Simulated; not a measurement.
# Cs4Cl12Re2, a composed functional: a self-consistent calculation at fixed positions

Program: an electronic-structure code (development build), plane waves with its own PAW datasets. The cell is a slab in vacuum. It was generated, and needn't be a real material.

## Input

Lengths are in Å, energies in eV and positions fractional. Keys for the starting density, mixing and convergence are left out.

```yaml
crystal:
  lattice:
    - [7.354843, 0.0, 0.0]
    - [3.810389, -6.664716, 0.0]
    - [0.0, 0.0, 24.050272]
  atoms:
    - { symbol: Cs, position: [0.48697, 0.554717, 0.196771] }
    - { symbol: Cs, position: [0.771579, 0.944479, 0.442039] }
    - { symbol: Cs, position: [0.812962, 0.860967, 0.065678] }
    - { symbol: Cs, position: [0.152473, 0.221954, 0.313653] }
    - { symbol: Cl, position: [0.351077, 0.308343, 0.079458] }
    - { symbol: Cl, position: [0.639207, 0.725495, 0.31639] }
    - { symbol: Cl, position: [0.485518, 0.059592, 0.195123] }
    - { symbol: Cl, position: [0.779397, 0.439943, 0.436095] }
    - { symbol: Cl, position: [0.965473, 0.044862, 0.188346] }
    - { symbol: Cl, position: [0.270934, 0.448981, 0.421144] }
    - { symbol: Cl, position: [0.904156, 0.348764, 0.063404] }
    - { symbol: Cl, position: [0.129559, 0.727187, 0.314755] }
    - { symbol: Cl, position: [0.056651, 0.459976, 0.181926] }
    - { symbol: Cl, position: [0.269935, 0.912743, 0.430766] }
    - { symbol: Cl, position: [0.304012, 0.861915, 0.070782] }
    - { symbol: Cl, position: [0.617793, 0.277627, 0.31131] }
    - { symbol: Re, position: [0.175093, 0.179957, 0.136034] }
    - { symbol: Re, position: [0.481383, 0.55458, 0.386943] }
kpoints:
  mp_grid: { grid: [3, 3, 1], shift: [0.5, 0.5, 0.0] }
magnetization:
  spin_polarized: false
scf:
  occupations: { method: fermi_dirac }
  lower_state_search: "off"
hamiltonian:
  pseudopotentials: { kind: paw }
  xc: { exchange: r2scan, correlation: pbe }
basis:
  ecutwfc: 500
```

## Result

- Free energy: -57525.9554 eV per cell, -3195.8864 eV per atom (its zero depends on the PAW datasets)
- Energy extrapolated to zero smearing: -57525.5917 eV per cell
- Valence electrons: 150
- k-points at the start of the run: 5
- Spin: not polarised

Electrons near each atom are the smooth valence density's integral over a sphere (radii in Å: Cs 1.40, Cl 1.28, Re 1.40). The spheres may overlap, only waves up to 11 Å⁻¹ are summed, and the values aren't ionic charges.

| Atom | Electrons |
|---|---|
| Cs 1 | 6.69 |
| Cs 2 | 6.68 |
| Cs 3 | 6.68 |
| Cs 4 | 6.69 |
| Cl 5 | 6.26 |
| Cl 6 | 6.17 |
| Cl 7 | 6.23 |
| Cl 8 | 6.30 |
| Cl 9 | 6.18 |
| Cl 10 | 6.33 |
| Cl 11 | 6.22 |
| Cl 12 | 6.17 |
| Cl 13 | 6.38 |
| Cl 14 | 6.20 |
| Cl 15 | 6.20 |
| Cl 16 | 6.20 |
| Re 17 | 13.36 |
| Re 18 | 13.29 |

Long-wave Fourier components of the smooth valence density, as its integral over the cell times exp(-iG·r), in electrons:

| h k l | d, Å | Re | Im |
|---|---|---|---|
| 0 0 1 | 24.050 | -2.50 | -100 |
| 0 0 2 | 12.025 | -3.55 | 0.72 |
| 0 0 3 | 8.017 | -3.89 | -48.5 |
| 0 1 0 | 6.665 | -6.25 | -10.5 |
| 1 1 0 | 6.494 | 3.08 | -13.1 |
| 0 1 1 | 6.423 | 5.31 | -8.86 |
| 0 1 -1 | 6.423 | 24.3 | -19.4 |
| 1 0 0 | 6.385 | -6.03 | -16.6 |
| 1 1 1 | 6.269 | -27.6 | -7.07 |
| 1 1 -1 | 6.269 | -9.11 | -3.20 |
| 1 0 1 | 6.171 | 1.28 | -2.93 |
| 1 0 -1 | 6.171 | 29.0 | -13.2 |
| 0 0 4 | 6.013 | -30.1 | 6.42 |
| 0 1 2 | 5.829 | -17.8 | -14.0 |

This state isn't known to be the ground state.
